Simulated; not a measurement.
# Sc4Si4Sm4, PBE: a self-consistent calculation at fixed positions

Program: an electronic-structure code (development build), plane waves with its own PAW datasets. The cell is strained, with displaced atoms. It was generated, and needn't be a real material.

## Input

Lengths are in Å, energies in eV and positions fractional. Keys for the starting density, mixing and convergence are left out.

```yaml
crystal:
  lattice:
    - [0.048103, 8.43433, -0.070456]
    - [4.174192, 0.024051, 0.01154]
    - [2.078021, 2.185021, -7.720039]
  atoms:
    - { symbol: Sc, position: [0.243715, 0.004704, 0.014593] }
    - { symbol: Sc, position: [0.766192, 0.980627, 0.964544] }
    - { symbol: Sc, position: [0.01199, 0.398573, 0.988606] }
    - { symbol: Sc, position: [0.474037, 0.570774, 0.013868] }
    - { symbol: Si, position: [0.040023, 0.082867, 0.770936] }
    - { symbol: Si, position: [0.585724, 0.118053, 0.765951] }
    - { symbol: Si, position: [0.441673, 0.918814, 0.242708] }
    - { symbol: Si, position: [0.919372, 0.935062, 0.255698] }
    - { symbol: Sm, position: [0.180742, 0.329121, 0.339899] }
    - { symbol: Sm, position: [0.640062, 0.293432, 0.389419] }
    - { symbol: Sm, position: [0.312858, 0.648673, 0.663855] }
    - { symbol: Sm, position: [0.804422, 0.744809, 0.615837] }
kpoints:
  mp_grid: { grid: [3, 5, 3], shift: [0.5, 0.0, 0.5] }
magnetization:
  spin_polarized: false
scf:
  occupations: { method: fermi_dirac }
  lower_state_search: "off"
hamiltonian:
  pseudopotentials: { kind: paw }
  xc: pbe
basis:
  ecutwfc: 420
```

## Result

- Free energy: -44050.4563 eV per cell, -3670.8714 eV per atom (its zero depends on the PAW datasets)
- Energy extrapolated to zero smearing: -44048.8811 eV per cell
- Valence electrons: 124
- k-points at the start of the run: 23
- Spin: not polarised

Electrons near each atom are the smooth valence density's integral over a sphere (radii in Å: Sc 1.40, Si 1.40, Sm 1.40). The spheres may overlap, only waves up to 11 Å⁻¹ are summed, and the values aren't ionic charges.

| Atom | Electrons |
|---|---|
| Sc 1 | 9.78 |
| Sc 2 | 9.80 |
| Sc 3 | 9.90 |
| Sc 4 | 9.77 |
| Si 5 | 3.53 |
| Si 6 | 3.54 |
| Si 7 | 3.41 |
| Si 8 | 3.41 |
| Sm 9 | 13.75 |
| Sm 10 | 13.75 |
| Sm 11 | 13.72 |
| Sm 12 | 13.84 |

Long-wave Fourier components of the smooth valence density, as its integral over the cell times exp(-iG·r), in electrons:

| h k l | d, Å | Re | Im |
|---|---|---|---|
| 1 0 0 | 8.100 | -2.13 | -2.75 |
| 0 0 1 | 7.707 | 3.62 | 1.63 |
| 1 0 1 | 6.573 | -0.78 | -5.74 |
| 1 0 -1 | 4.938 | 8.43 | -7.85 |
| 2 0 1 | 4.085 | -3.35 | -0.44 |
| 2 0 0 | 4.050 | -20.4 | -1.82 |
| 0 1 0 | 4.035 | -5.68 | -1.69 |
| 0 1 1 | 4.023 | -14.1 | 0.87 |
| 1 0 2 | 3.931 | -2.90 | 8.94 |
| 0 0 2 | 3.854 | 15.2 | 2.75 |
| 1 1 1 | 3.732 | -2.39 | -9.20 |
| 1 -1 0 | 3.702 | 7.25 | 14.6 |
| 1 1 0 | 3.527 | 0.79 | 4.70 |
| 1 -1 -1 | 3.487 | 4.61 | 9.14 |

This state isn't known to be the ground state.
